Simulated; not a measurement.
# PSb, r2SCAN: a self-consistent calculation at fixed positions

Program: an electronic-structure code (development build), plane waves with its own PAW datasets. The cell is disordered. It was generated, and needn't be a real material.

## Input

Lengths are in Å, energies in eV and positions fractional. Keys for the starting density, mixing and convergence are left out.

```yaml
crystal:
  lattice:
    - [3.981486, 0.095011, 0.148859]
    - [-0.701938, 3.977244, -0.107922]
    - [-0.606673, -0.133376, 2.98058]
  atoms:
    - { symbol: P, position: [0.581632, 0.317167, 0.600502] }
    - { symbol: Sb, position: [0.964325, 0.864645, 0.203152] }
kpoints:
  mp_grid: { grid: [5, 5, 6], shift: [0.0, 0.5, 0.0] }
magnetization:
  spin_polarized: false
scf:
  occupations: { method: gaussian, width: 0.0916 }
  lower_state_search: "off"
hamiltonian:
  pseudopotentials: { kind: paw }
  xc: r2scan
basis:
  ecutwfc: 500
```

## Result

- Free energy: -7256.9419 eV per cell, -3628.4709 eV per atom (its zero depends on the PAW datasets)
- Energy extrapolated to zero smearing: -7256.9393 eV per cell
- Valence electrons: 20
- k-points at the start of the run: 76
- Spin: not polarised

Electrons near each atom are the smooth valence density's integral over a sphere (radii in Å: P 1.39, Sb 1.40). The spheres may overlap, only waves up to 11 Å⁻¹ are summed, and the values aren't ionic charges.

| Atom | Electrons |
|---|---|
| P 1 | 4.18 |
| Sb 2 | 12.93 |

Long-wave Fourier components of the smooth valence density, as its integral over the cell times exp(-iG·r), in electrons:

| h k l | d, Å | Re | Im |
|---|---|---|---|
| 0 1 0 | 3.986 | 5.94 | 5.51 |
| 1 0 0 | 3.882 | 7.96 | 3.67 |
| 1 -1 0 | 3.033 | 7.04 | -6.99 |
| 0 0 1 | 2.998 | 1.15 | -7.39 |
| 1 0 -1 | 2.597 | 1.68 | 7.82 |
| 1 1 0 | 2.583 | 4.59 | 7.46 |
| 0 1 -1 | 2.469 | -4.10 | 7.22 |
| 0 1 1 | 2.329 | 6.96 | -2.49 |
| 1 -1 -1 | 2.232 | 4.99 | 4.54 |
| 1 0 1 | 2.198 | 3.45 | -6.15 |
| 1 1 -1 | 2.124 | -4.52 | 4.06 |
| 1 -1 1 | 2.045 | -1.75 | -5.44 |
| 0 2 0 | 1.993 | -0.91 | 5.96 |
| 2 0 0 | 1.941 | 5.13 | 2.31 |

This state isn't known to be the ground state.
